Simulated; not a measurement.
# Au3Ge3Sm3, PBE: a self-consistent calculation at fixed positions

Program: an electronic-structure code (development build), plane waves with its own PAW datasets. The cell is a known structure type with other elements put in, at an estimated volume. It was generated, and needn't be a real material.

## Input

Lengths are in Å, energies in eV and positions fractional. Keys for the starting density, mixing and convergence are left out.

```yaml
crystal:
  lattice:
    - [3.87652076, 6.71432806, 0.0]
    - [-3.87652076, 6.71432806, 0.0]
    - [0.0, 0.0, 4.05053216]
  atoms:
    - { symbol: Au, position: [0.3333, 0.3334, 0.0] }
    - { symbol: Au, position: [0.6667, 0.6666, 0.0] }
    - { symbol: Au, position: [0.0, 0.0, 0.5] }
    - { symbol: Ge, position: [0.245, 0.755, 0.0] }
    - { symbol: Ge, position: [0.755, 0.0, 0.0] }
    - { symbol: Ge, position: [0.0, 0.245, 0.0] }
    - { symbol: Sm, position: [0.585, 0.415, 0.5], spin: 5.0 }
    - { symbol: Sm, position: [0.415, 0.0, 0.5], spin: 5.0 }
    - { symbol: Sm, position: [0.0, 0.585, 0.5], spin: 5.0 }
kpoints:
  mp_grid: { grid: [3, 3, 5], shift: [0.0, 0.0, 0.0] }
magnetization:
  spin_polarized: true
scf:
  occupations: { method: fermi_dirac }
hamiltonian:
  pseudopotentials: { kind: paw }
  xc: pbe
basis:
  ecutwfc: 420
```

## Result

- Free energy: -77072.4350 eV per cell, -8563.6039 eV per atom (its zero depends on the PAW datasets)
- Energy extrapolated to zero smearing: -77072.0330 eV per cell
- Valence electrons: 147
- k-points at the start of the run: 23 (the crystal's symmetry wasn't imposed)
- Spin: collinear
- Total spin moment of the cell: about 17.3 μB

Electrons near each atom are the smooth valence density's integral over a sphere (radii in Å: Au 1.40, Ge 1.40, Sm 1.40). The spheres may overlap, only waves up to 11 Å⁻¹ are summed, and the values aren't ionic charges. The spin moments are the program's own, from other spheres that don't overlap.

| Atom | Electrons | Spin moment, μB |
|---|---|---|
| Au 1 | 17.86 | -0.01 |
| Au 2 | 17.86 | -0.01 |
| Au 3 | 17.84 | 0.00 |
| Ge 4 | 12.77 | -0.03 |
| Ge 5 | 12.77 | -0.03 |
| Ge 6 | 12.77 | -0.02 |
| Sm 7 | 13.72 | 5.60 |
| Sm 8 | 13.72 | 5.60 |
| Sm 9 | 13.72 | 5.60 |

Long-wave Fourier components of the smooth valence density, as its integral over the cell times exp(-iG·r), in electrons:

| h k l | d, Å | Re | Im |
|---|---|---|---|
| 0 1 0 | 6.714 | 3.65 | 0.00 |
| 1 0 0 | 6.714 | 3.67 | 0.00 |
| 1 1 0 | 6.714 | 3.66 | 0.00 |
| 0 0 1 | 4.051 | 14.8 | 0.00 |
| 1 -1 0 | 3.877 | 18.7 | 0.92 |
| 1 2 0 | 3.877 | 18.7 | 0.92 |
| 2 1 0 | 3.877 | 18.7 | -0.92 |
| 0 1 1 | 3.468 | -8.10 | 0.00 |
| 0 1 -1 | 3.468 | -8.10 | 0.00 |
| 1 0 1 | 3.468 | -8.08 | 0.00 |
| 1 0 -1 | 3.468 | -8.08 | 0.00 |
| 1 1 1 | 3.468 | -8.08 | 0.00 |
| 1 1 -1 | 3.468 | -8.08 | 0.00 |
| 0 2 0 | 3.357 | 8.64 | 0.00 |

This state isn't known to be the ground state. An open f shell has many self-consistent states, and a run often ends in a higher one.
